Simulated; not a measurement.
# Cl6Ru2, PBE with spin-orbit coupling: a self-consistent calculation at fixed positions

Program: an electronic-structure code (development build), plane waves with its own PAW datasets. The cell is strained, with displaced atoms. It was generated, and needn't be a real material.

## Input

Lengths are in Å, energies in eV and positions fractional. Keys for the starting density, mixing and convergence are left out.

```yaml
crystal:
  lattice:
    - [6.157435, -0.091829, -0.025376]
    - [-3.158244, 5.402616, -0.043292]
    - [-0.02342, -0.059658, 5.734091]
  atoms:
    - { symbol: Cl, position: [0.282827, 0.990573, 0.256549] }
    - { symbol: Cl, position: [0.328608, 0.319441, 0.760117] }
    - { symbol: Cl, position: [0.993806, 0.30337, 0.249225] }
    - { symbol: Cl, position: [0.698435, 0.001055, 0.746558] }
    - { symbol: Cl, position: [0.725905, 0.699868, 0.242031] }
    - { symbol: Cl, position: [0.987109, 0.673606, 0.747045] }
    - { symbol: Ru, position: [0.998657, 0.98442, 0.011324], spin: 2, spin_axis: [-0.00408, -0.0104, 0.99994] }
    - { symbol: Ru, position: [0.97615, 0.977311, 0.465961], spin: 2, spin_axis: [-0.00408, -0.0104, 0.99994] }
kpoints:
  mp_grid: { grid: [4, 4, 3], shift: [0.5, 0.5, 0.5] }
magnetization:
  noncollinear: true
  spin_orbit: true
scf:
  occupations: { method: fermi_dirac }
hamiltonian:
  pseudopotentials: { kind: paw_fr }
  xc: pbe
basis:
  ecutwfc: 420
```

## Result

- Free energy: -18240.6330 eV per cell, -2280.0791 eV per atom (its zero depends on the PAW datasets)
- Energy extrapolated to zero smearing: -18240.5560 eV per cell
- Valence electrons: 74
- k-points at the start of the run: 48
- Spin: spinor wavefunctions, with every site's spin moment under 0.01 μB

Electrons near each atom are the smooth valence density's integral over a sphere (radii in Å: Cl 1.28, Ru 1.40). The spheres may overlap, only waves up to 11 Å⁻¹ are summed, and the values aren't ionic charges.

| Atom | Electrons |
|---|---|
| Cl 1 | 6.41 |
| Cl 2 | 6.15 |
| Cl 3 | 6.22 |
| Cl 4 | 6.22 |
| Cl 5 | 6.62 |
| Cl 6 | 6.17 |
| Ru 7 | 15.40 |
| Ru 8 | 15.55 |

Long-wave Fourier components of the smooth valence density, as the integral over the cell of the density times exp(-iG·r), in electrons:

| h k l | d, Å | Re | Im |
|---|---|---|---|
| 0 0 1 | 5.733 | 0.51 | -3.71 |
| 1 -1 0 | 5.407 | 30.3 | -2.34 |
| 0 1 0 | 5.354 | 29.0 | 3.35 |
| 1 0 0 | 5.269 | 31.0 | 3.11 |
| 0 1 -1 | 3.955 | -1.00 | 3.85 |
| 1 -1 1 | 3.939 | 0.05 | -4.65 |
| 1 -1 -1 | 3.928 | 1.61 | 2.67 |
| 1 0 -1 | 3.914 | 0.28 | 3.86 |
| 0 1 1 | 3.873 | 0.69 | -5.07 |
| 1 0 1 | 3.845 | 0.13 | -6.86 |
| 1 -2 0 | 3.129 | 9.14 | -2.64 |
| 2 -1 0 | 3.078 | 9.03 | 0.53 |
| 1 1 0 | 3.049 | 9.22 | 4.71 |
| 0 0 2 | 2.866 | -2.11 | 2.61 |

This state isn't known to be the ground state.
